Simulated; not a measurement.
# Ta6Al2C4, PBE: a self-consistent calculation at fixed positions

Program: an electronic-structure code (development build), plane waves with its own PAW datasets. The cell is a slab in vacuum. It was generated, and needn't be a real material.

## Input

Lengths are in Å, energies in eV and positions fractional. Keys for the starting density, mixing and convergence are left out.

```yaml
crystal:
  lattice:
    - [19.496903, 0.0, 0.0]
    - [0.264935, 3.106674, 0.0]
    - [0.0, 0.0, 19.28508685]
  atoms:
    - { symbol: Ta, position: [0.888256, 0.792567, 0.55003863] }
    - { symbol: Ta, position: [0.377543, 0.0465, 0.52981386] }
    - { symbol: Ta, position: [0.629885, 0.387547, 0.45194901] }
    - { symbol: Ta, position: [0.152287, 0.175339, 0.55580098] }
    - { symbol: Ta, position: [0.519567, 0.468971, 0.55924492] }
    - { symbol: Ta, position: [0.010213, 0.195331, 0.49036014] }
    - { symbol: Al, position: [0.254995, 0.117005, 0.44812705] }
    - { symbol: Al, position: [0.762703, 0.359972, 0.51800464] }
    - { symbol: C, position: [0.938122, 0.709841, 0.44075508] }
    - { symbol: C, position: [0.436188, 0.475397, 0.47733039] }
    - { symbol: C, position: [0.576235, 0.923088, 0.49483761] }
    - { symbol: C, position: [0.078693, 0.641742, 0.52001993] }
kpoints:
  mp_grid: { grid: [1, 6, 1], shift: [0.0, 0.0, 0.0] }
magnetization:
  spin_polarized: false
scf:
  occupations: { method: fermi_dirac }
  lower_state_search: "off"
hamiltonian:
  pseudopotentials: { kind: paw }
  xc: pbe
efield:
  axis: 3
  dipole_correction: true
basis:
  ecutwfc: 420
```

## Result

- Free energy: -61652.7133 eV per cell, -5137.7261 eV per atom (its zero depends on the PAW datasets)
- Energy extrapolated to zero smearing: -61652.4760 eV per cell
- Valence electrons: 100
- k-points at the start of the run: 4
- Spin: not polarised

Electrons near each atom are the smooth valence density's integral over a sphere (radii in Å: Ta 1.40, Al 1.40, C 1.06). The spheres may overlap, only waves up to 11 Å⁻¹ are summed, and the values aren't ionic charges.

| Atom | Electrons |
|---|---|
| Ta 1 | 10.90 |
| Ta 2 | 11.07 |
| Ta 3 | 11.28 |
| Ta 4 | 11.03 |
| Ta 5 | 11.02 |
| Ta 6 | 11.27 |
| Al 7 | 1.76 |
| Al 8 | 1.81 |
| C 9 | 3.40 |
| C 10 | 3.58 |
| C 11 | 3.90 |
| C 12 | 3.89 |

Long-wave Fourier components of the smooth valence density, as the integral over the cell of the density times exp(-iG·r), in electrons:

| h k l | d, Å | Re | Im |
|---|---|---|---|
| 1 0 0 | 19.426 | -0.59 | -1.14 |
| 0 0 1 | 19.285 | -94.5 | 8.48 |
| 1 0 1 | 13.686 | 4.50 | 1.96 |
| 1 0 -1 | 13.686 | -3.79 | 0.40 |
| 2 0 0 | 9.713 | 25.9 | -4.04 |
| 0 0 2 | 9.643 | 79.3 | -15.0 |
| 2 0 1 | 8.675 | -27.6 | 5.91 |
| 2 0 -1 | 8.675 | -22.1 | 1.33 |
| 1 0 2 | 8.637 | -7.35 | -2.89 |
| 1 0 -2 | 8.637 | 7.81 | 0.21 |
| 2 0 2 | 6.843 | 27.0 | -6.33 |
| 2 0 -2 | 6.843 | 16.7 | 1.39 |
| 3 0 0 | 6.476 | -0.26 | 7.04 |
| 0 0 3 | 6.428 | -58.6 | 18.6 |

This state isn't known to be the ground state.
